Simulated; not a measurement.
# BiAsO4, PBE with spin-orbit coupling: a self-consistent calculation at fixed positions

Program: an electronic-structure code (development build), plane waves with its own PAW datasets. The cell is a known structure type with other elements put in, at an estimated volume. It was generated, and needn't be a real material.

## Input

Lengths are in Å, energies in eV and positions fractional. Keys for the starting density, mixing and convergence are left out.

```yaml
crystal:
  lattice:
    - [-2.630414, 2.630414, 3.56448]
    - [2.630414, -2.630414, 3.56448]
    - [2.630414, 2.630414, -3.56448]
  atoms:
    - { symbol: Bi, position: [0.0, 0.0, 0.0] }
    - { symbol: As, position: [0.25, 0.75, 0.5] }
    - { symbol: O, position: [0.389, 0.35, 0.503] }
    - { symbol: O, position: [0.65, 0.153, 0.039] }
    - { symbol: O, position: [0.847, 0.886, 0.497] }
    - { symbol: O, position: [0.114, 0.611, 0.961] }
kpoints:
  mp_grid: { grid: [4, 4, 5], shift: [0.5, 0.5, 0.5] }
magnetization:
  noncollinear: true
  spin_orbit: true
scf:
  occupations: { method: gaussian, width: 0.0106 }
hamiltonian:
  pseudopotentials: { kind: paw_fr }
  xc: pbe
basis:
  ecutwfc: 420
```

## Result

- Free energy: -19555.5056 eV per cell, -3259.2509 eV per atom (its zero depends on the PAW datasets)
- Energy extrapolated to zero smearing: -19555.5056 eV per cell
- Valence electrons: 54
- k-points at the start of the run: 40
- Spin: spinor wavefunctions, with every site's spin moment under 0.01 μB

Electrons near each atom are the smooth valence density's integral over a sphere (radii in Å: Bi 1.40, As 1.40, O 0.95). The spheres may overlap, only waves up to 11 Å⁻¹ are summed, and the values aren't ionic charges.

| Atom | Electrons |
|---|---|
| Bi 1 | 13.12 |
| As 2 | 13.58 |
| O 3 | 5.50 |
| O 4 | 5.50 |
| O 5 | 5.50 |
| O 6 | 5.50 |

Long-wave Fourier components of the smooth valence density, as its integral over the cell times exp(-iG·r), in electrons:

| h k l | d, Å | Re | Im |
|---|---|---|---|
| 0 1 0 | 4.233 | 10.1 | 9.90 |
| 0 1 -1 | 4.233 | 10.1 | -9.90 |
| 1 0 0 | 4.233 | 10.1 | -9.90 |
| 1 0 -1 | 4.233 | 10.1 | 9.90 |
| 1 -1 0 | 3.720 | -2.04 | 0.00 |
| 0 0 1 | 3.720 | -2.04 | 0.00 |
| 1 1 -1 | 3.564 | 0.05 | 0.00 |
| 1 -1 1 | 2.630 | 0.15 | 0.00 |
| 1 -1 -1 | 2.630 | 0.15 | 0.00 |
| 0 2 -1 | 2.574 | 15.5 | -15.5 |
| 1 1 0 | 2.574 | 15.5 | 15.5 |
| 2 0 -1 | 2.574 | 15.5 | -15.5 |
| 1 1 -2 | 2.574 | 15.5 | 15.5 |
| 1 -2 0 | 2.234 | 7.78 | 9.03 |

This state isn't known to be the ground state.
